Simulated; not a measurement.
# Sn4Hg2Sc10, LDA: a self-consistent calculation at fixed positions

Program: an electronic-structure code (development build), plane waves with its own PAW datasets. The cell is a known structure type with other elements put in, then strained and with its atoms displaced. It was generated, and needn't be a real material.

## Input

Lengths are in Å, energies in eV and positions fractional. Keys for the starting density, mixing and convergence are left out.

```yaml
crystal:
  lattice:
    - [0.138781, 0.041427, 5.442532]
    - [5.687368, -5.552605, 2.820801]
    - [5.49334, 5.497357, -2.53702]
  atoms:
    - { symbol: Sn, position: [0.671045, 0.492126, 0.811249] }
    - { symbol: Sn, position: [0.185452, 0.167638, 0.496436] }
    - { symbol: Sn, position: [0.339715, 0.47741, 0.177234] }
    - { symbol: Sn, position: [0.818898, 0.839681, 0.492894] }
    - { symbol: Hg, position: [0.280385, 0.992473, 0.002389] }
    - { symbol: Hg, position: [0.732848, 0.018694, 0.018046] }
    - { symbol: Sc, position: [0.73956, 0.518323, 0.505045] }
    - { symbol: Sc, position: [0.248222, 0.498925, 0.505028] }
    - { symbol: Sc, position: [0.201937, 0.844943, 0.270566] }
    - { symbol: Sc, position: [0.05976, 0.70896, 0.852597] }
    - { symbol: Sc, position: [0.766487, 0.145355, 0.692088] }
    - { symbol: Sc, position: [0.926452, 0.282718, 0.137273] }
    - { symbol: Sc, position: [0.309258, 0.280641, 0.838901] }
    - { symbol: Sc, position: [0.412726, 0.871444, 0.704367] }
    - { symbol: Sc, position: [0.701838, 0.695346, 0.146666] }
    - { symbol: Sc, position: [0.553899, 0.154563, 0.282802] }
kpoints:
  mp_grid: { grid: [4, 3, 3], shift: [0.0, 0.0, 0.5] }
magnetization:
  spin_polarized: false
scf:
  occupations: { method: fermi_dirac }
  lower_state_search: "off"
hamiltonian:
  pseudopotentials: { kind: paw }
  xc: lda
basis:
  ecutwfc: 420
```

## Result

- Free energy: -71461.9456 eV per cell, -4466.3716 eV per atom (its zero depends on the PAW datasets)
- Energy extrapolated to zero smearing: -71461.6566 eV per cell
- Valence electrons: 206
- k-points at the start of the run: 19
- Spin: not polarised

Electrons near each atom are the smooth valence density's integral over a sphere (radii in Å: Sn 1.40, Hg 1.40, Sc 1.40). The spheres may overlap, only waves up to 11 Å⁻¹ are summed, and the values aren't ionic charges.

| Atom | Electrons |
|---|---|
| Sn 1 | 12.56 |
| Sn 2 | 12.56 |
| Sn 3 | 12.56 |
| Sn 4 | 12.53 |
| Hg 5 | 19.02 |
| Hg 6 | 19.05 |
| Sc 7 | 9.77 |
| Sc 8 | 9.76 |
| Sc 9 | 9.58 |
| Sc 10 | 9.49 |
| Sc 11 | 9.59 |
| Sc 12 | 9.59 |
| Sc 13 | 9.63 |
| Sc 14 | 9.58 |
| Sc 15 | 9.56 |
| Sc 16 | 9.73 |

Long-wave Fourier components of the smooth valence density, as its integral over the cell times exp(-iG·r), in electrons:

| h k l | d, Å | Re | Im |
|---|---|---|---|
| 0 1 0 | 7.911 | 19.2 | -4.19 |
| 0 0 1 | 7.829 | 16.0 | -2.08 |
| 0 1 1 | 5.585 | 20.3 | -3.62 |
| 0 1 -1 | 5.545 | 19.9 | 0.34 |
| 1 1 0 | 4.989 | -4.74 | 2.93 |
| 1 0 0 | 4.912 | -9.66 | 0.02 |
| 1 1 -1 | 4.852 | -1.43 | -0.31 |
| 1 0 -1 | 4.793 | -2.42 | 0.29 |
| 0 2 0 | 3.956 | 20.3 | -2.02 |
| 0 0 2 | 3.914 | 16.2 | -9.44 |
| 1 1 1 | 3.767 | 13.1 | -1.64 |
| 1 2 0 | 3.757 | -7.24 | 1.18 |
| 1 0 1 | 3.727 | -12.7 | -0.63 |
| 1 2 -1 | 3.691 | 10.0 | 1.12 |

This state isn't known to be the ground state.
